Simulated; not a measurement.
# NaCl, PBE: a self-consistent calculation at fixed positions

Program: an electronic-structure code (development build), plane waves with its own PAW datasets. The cell is strained, with displaced atoms. It was generated, and needn't be a real material.

## Input

Lengths are in Å, energies in eV and positions fractional. Keys for the starting density, mixing and convergence are left out.

```yaml
crystal:
  lattice:
    - [0.054306, 2.871374, 2.787988]
    - [2.760392, 0.079481, 2.762813]
    - [2.71317, 2.798976, 0.126703]
  atoms:
    - { symbol: Na, position: [0.958966, 0.00321, 0.028098] }
    - { symbol: Cl, position: [0.511037, 0.505033, 0.476343] }
kpoints:
  mp_grid: { grid: [6, 6, 6], shift: [0.0, 0.5, 0.5] }
magnetization:
  spin_polarized: false
scf:
  occupations: { method: fermi_dirac, width: 0.0405 }
  lower_state_search: "off"
hamiltonian:
  pseudopotentials: { kind: paw }
  xc: pbe
basis:
  ecutwfc: 420
```

## Result

- Free energy: -2569.4444 eV per cell, -1284.7222 eV per atom (its zero depends on the PAW datasets)
- Energy extrapolated to zero smearing: -2569.4444 eV per cell
- Valence electrons: 16
- k-points at the start of the run: 108
- Spin: not polarised

Electrons near each atom are the smooth valence density's integral over a sphere (radii in Å: Na 1.40, Cl 1.28). The spheres may overlap, only waves up to 11 Å⁻¹ are summed, and the values aren't ionic charges.

| Atom | Electrons |
|---|---|
| Na 1 | 8.35 |
| Cl 2 | 6.28 |

Long-wave Fourier components of the smooth valence density, as its integral over the cell times exp(-iG·r), in electrons:

| h k l | d, Å | Re | Im |
|---|---|---|---|
| 1 1 1 | 3.262 | 2.87 | 0.23 |
| 1 0 0 | 3.175 | 2.73 | 2.02 |
| 0 1 0 | 3.140 | 2.98 | -0.02 |
| 0 0 1 | 3.066 | 2.98 | -1.74 |
| 1 0 1 | 2.792 | 9.63 | 0.78 |
| 0 1 1 | 2.708 | 9.25 | -0.89 |
| 1 1 0 | 2.708 | 9.20 | 1.19 |
| 2 1 1 | 2.000 | 6.43 | 1.64 |
| 1 2 1 | 1.952 | 6.47 | 0.23 |
| 1 1 2 | 1.945 | 6.39 | -0.36 |
| 1 -1 0 | 1.943 | 6.24 | 1.38 |
| 0 1 -1 | 1.892 | 6.13 | 0.59 |
| 1 0 -1 | 1.880 | 5.65 | 1.90 |
| 2 1 2 | 1.707 | 3.95 | 0.58 |

This state isn't known to be the ground state.
